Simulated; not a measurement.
# K3Ge2As4, PBE: a self-consistent calculation at fixed positions

Program: an electronic-structure code (development build), plane waves with its own PAW datasets. The cell is a crystal's, with a point defect. It was generated, and needn't be a real material.

## Input

Lengths are in Å, energies in eV and positions fractional. Keys for the starting density, mixing and convergence are left out.

```yaml
crystal:
  lattice:
    - [0.064715, -0.161735, 6.292143]
    - [6.694497, -3.53622, 3.298551]
    - [6.651596, 3.577476, -3.167184]
  atoms:
    - { symbol: K, position: [0.357535, 0.016776, 0.709705] }
    - { symbol: K, position: [0.166382, 0.69017, 0.012866] }
    - { symbol: K, position: [0.828886, 0.319774, 0.974987] }
    - { symbol: Ge, position: [0.222915, 0.499728, 0.481515] }
    - { symbol: Ge, position: [0.737937, 0.49405, 0.502967] }
    - { symbol: As, position: [0.341213, 0.75996, 0.438741] }
    - { symbol: As, position: [0.687112, 0.210074, 0.569806] }
    - { symbol: As, position: [0.179027, 0.423535, 0.777756] }
    - { symbol: As, position: [0.826802, 0.564114, 0.23328] }
kpoints:
  mp_grid: { grid: [4, 3, 3], shift: [0.0, 0.0, 0.5] }
magnetization:
  spin_polarized: false
scf:
  occupations: { method: fermi_dirac }
  lower_state_search: "off"
hamiltonian:
  pseudopotentials: { kind: paw }
  xc: pbe
basis:
  ecutwfc: 420
```

## Result

- Free energy: -32629.4108 eV per cell, -3625.4901 eV per atom (its zero depends on the PAW datasets)
- Energy extrapolated to zero smearing: -32629.3305 eV per cell
- Valence electrons: 115
- k-points at the start of the run: 19
- Spin: not polarised

Electrons near each atom are the smooth valence density's integral over a sphere (radii in Å: K 1.40, Ge 1.40, As 1.40). The spheres may overlap, only waves up to 11 Å⁻¹ are summed, and the values aren't ionic charges.

| Atom | Electrons |
|---|---|
| K 1 | 7.83 |
| K 2 | 7.83 |
| K 3 | 7.83 |
| Ge 4 | 13.23 |
| Ge 5 | 13.30 |
| As 6 | 14.15 |
| As 7 | 14.08 |
| As 8 | 14.07 |
| As 9 | 14.27 |

Long-wave Fourier components of the smooth valence density, as its integral over the cell times exp(-iG·r), in electrons:

| h k l | d, Å | Re | Im |
|---|---|---|---|
| 0 1 1 | 6.672 | 35.0 | 9.74 |
| 0 0 1 | 6.178 | -33.1 | 7.10 |
| 0 1 0 | 6.143 | -43.7 | -1.71 |
| 1 1 0 | 5.731 | 3.42 | -5.74 |
| 1 0 -1 | 5.642 | 3.51 | 3.98 |
| 1 1 -1 | 4.782 | 2.65 | 5.61 |
| 1 0 0 | 4.547 | 2.99 | -4.07 |
| 1 2 0 | 3.907 | 23.1 | -0.18 |
| 1 0 -2 | 3.868 | -26.3 | 1.71 |
| 1 1 1 | 3.792 | -23.5 | -1.70 |
| 0 1 2 | 3.758 | -20.1 | -6.13 |
| 0 2 1 | 3.734 | -23.6 | 7.22 |
| 1 -1 -1 | 3.724 | 23.6 | 1.05 |
| 1 2 1 | 3.666 | -8.25 | -4.18 |

This state isn't known to be the ground state.
